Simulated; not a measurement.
# Si4S6, a composed functional: a self-consistent calculation at fixed positions

Program: an electronic-structure code (development build), plane waves with its own PAW datasets. The cell is a known structure type with other elements put in, then strained and with its atoms displaced. It was generated, and needn't be a real material.

## Input

Lengths are in Å, energies in eV and positions fractional. Keys for the starting density, mixing and convergence are left out.

```yaml
crystal:
  lattice:
    - [-0.135878, 6.237548, 0.028551]
    - [5.540184, -3.236772, -0.037631]
    - [3.606015, -0.104033, -5.986616]
  atoms:
    - { symbol: Si, position: [0.478228, 0.113835, 0.839381] }
    - { symbol: Si, position: [0.646226, 0.060317, 0.363417] }
    - { symbol: Si, position: [0.084183, 0.314601, 0.909975] }
    - { symbol: Si, position: [0.258536, 0.345187, 0.406588] }
    - { symbol: S, position: [0.069005, 0.984942, 0.034729] }
    - { symbol: S, position: [0.923544, 0.979508, 0.540028] }
    - { symbol: S, position: [0.193339, 0.621676, 0.51665] }
    - { symbol: S, position: [0.467917, 0.705084, 0.042702] }
    - { symbol: S, position: [0.801376, 0.330737, 0.0428] }
    - { symbol: S, position: [0.66301, 0.406746, 0.466722] }
kpoints:
  mp_grid: { grid: [4, 4, 3], shift: [0.5, 0.5, 0.5] }
magnetization:
  spin_polarized: false
scf:
  occupations: { method: fermi_dirac }
  lower_state_search: "off"
hamiltonian:
  pseudopotentials: { kind: paw }
  xc: { exchange: { pbe: 0.26, rpw86: 0.74 }, correlation: lyp }
basis:
  ecutwfc: 420
```

## Result

- Free energy: -8061.7097 eV per cell, -806.1710 eV per atom (its zero depends on the PAW datasets)
- Energy extrapolated to zero smearing: -8061.6361 eV per cell
- Valence electrons: 52
- k-points at the start of the run: 24
- Spin: not polarised

Electrons near each atom are the smooth valence density's integral over a sphere (radii in Å: Si 1.40, S 1.32). The spheres may overlap, only waves up to 11 Å⁻¹ are summed, and the values aren't ionic charges.

| Atom | Electrons |
|---|---|
| Si 1 | 3.27 |
| Si 2 | 3.75 |
| Si 3 | 4.14 |
| Si 4 | 3.81 |
| S 5 | 5.66 |
| S 6 | 5.63 |
| S 7 | 5.31 |
| S 8 | 5.38 |
| S 9 | 5.76 |
| S 10 | 5.36 |

Long-wave Fourier components of the smooth valence density, as its integral over the cell times exp(-iG·r), in electrons:

| h k l | d, Å | Re | Im |
|---|---|---|---|
| 0 0 1 | 5.971 | -0.41 | -2.75 |
| 1 -1 0 | 5.265 | -1.44 | 3.67 |
| 0 1 1 | 5.226 | 3.49 | 0.70 |
| 1 0 0 | 5.110 | 2.43 | 1.13 |
| 1 -1 -1 | 4.712 | -1.61 | 1.29 |
| 0 1 0 | 4.674 | 0.31 | -4.30 |
| 1 0 1 | 4.554 | 1.56 | 1.09 |
| 1 -1 1 | 3.467 | -0.11 | 1.46 |
| 0 1 2 | 3.459 | 3.01 | -0.26 |
| 1 0 -1 | 3.441 | -2.02 | -1.70 |
| 1 -2 -1 | 3.208 | -0.20 | -10.0 |
| 2 -1 0 | 3.116 | 8.40 | -1.90 |
| 1 1 1 | 3.089 | -1.85 | -11.5 |
| 1 -1 -2 | 3.014 | -0.49 | 2.00 |

This state isn't known to be the ground state.
